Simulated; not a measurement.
# Ti2O2, PBE +U: a self-consistent calculation at fixed positions

Program: an electronic-structure code (development build), plane waves with its own PAW datasets. The cell is a known structure type with other elements put in, at an estimated volume. It was generated, and needn't be a real material.

## Input

Lengths are in Å, energies in eV and positions fractional. Keys for the starting density, mixing and convergence are left out.

```yaml
crystal:
  lattice:
    - [4.45931794, 2.22965897, 2.22965897]
    - [2.22965897, 4.45931794, 2.22965897]
    - [2.22965897, 2.22965897, 4.45931794]
  atoms:
    - { symbol: Ti, position: [0.0, 0.0, 0.0], spin: 2.0 }
    - { symbol: Ti, position: [0.5, 0.5, 0.5], spin: -2.0 }
    - { symbol: O, position: [0.25, 0.25, 0.25] }
    - { symbol: O, position: [0.75, 0.75, 0.75] }
kpoints:
  mp_grid: { grid: [7, 7, 7], shift: [0.5, 0.5, 0.5] }
magnetization:
  spin_polarized: true
scf:
  occupations: { method: gaussian, width: 0.0466 }
hamiltonian:
  pseudopotentials: { kind: paw }
  xc: pbe
  hubbard:
    projectors: all-electron-ortho-atomic
    sites: [{ species: Ti, l: d, u_eff: 2.6 }]
basis:
  ecutwfc: 420
```

## Result

- Free energy: -6134.3312 eV per cell, -1533.5828 eV per atom (its zero depends on the PAW datasets)
- Energy extrapolated to zero smearing: -6134.3312 eV per cell
- Valence electrons: 36
- k-points at the start of the run: 172 (the crystal's symmetry wasn't imposed)
- Spin: collinear
- Total spin moment of the cell: about 0.0 μB

Electrons near each atom are the smooth valence density's integral over a sphere (radii in Å: Ti 1.40, O 0.95). The spheres may overlap, only waves up to 11 Å⁻¹ are summed, and the values aren't ionic charges. The spin moments are the program's own, from other spheres that don't overlap.

| Atom | Electrons | Spin moment, μB |
|---|---|---|
| Ti 1 | 11.04 | 1.29 |
| Ti 2 | 11.04 | -1.29 |
| O 3 | 5.74 | 0.00 |
| O 4 | 5.74 | 0.00 |

Long-wave Fourier components of the smooth valence density, as its integral over the cell times exp(-iG·r), in electrons:

| h k l | d, Å | Re | Im |
|---|---|---|---|
| 0 1 1 | 2.575 | 5.05 | 0.00 |
| 1 0 1 | 2.575 | 4.89 | 0.00 |
| 1 1 0 | 2.575 | 4.89 | 0.00 |
| 2 2 2 | 2.575 | 4.89 | 0.00 |
| 1 1 2 | 2.230 | 18.2 | 0.00 |
| 1 2 1 | 2.230 | 18.2 | 0.00 |
| 2 1 1 | 2.230 | 18.2 | 0.00 |
| 3 3 2 | 1.577 | 10.5 | 0.00 |
| 3 2 3 | 1.577 | 10.5 | 0.00 |
| 0 1 -1 | 1.577 | 10.5 | 0.00 |
| 1 0 -1 | 1.577 | 11.0 | 0.00 |
| 1 -1 0 | 1.577 | 11.0 | 0.00 |
| 2 3 3 | 1.577 | 11.0 | 0.00 |
| 3 2 1 | 1.345 | 1.98 | 0.00 |

This state isn't known to be the ground state.
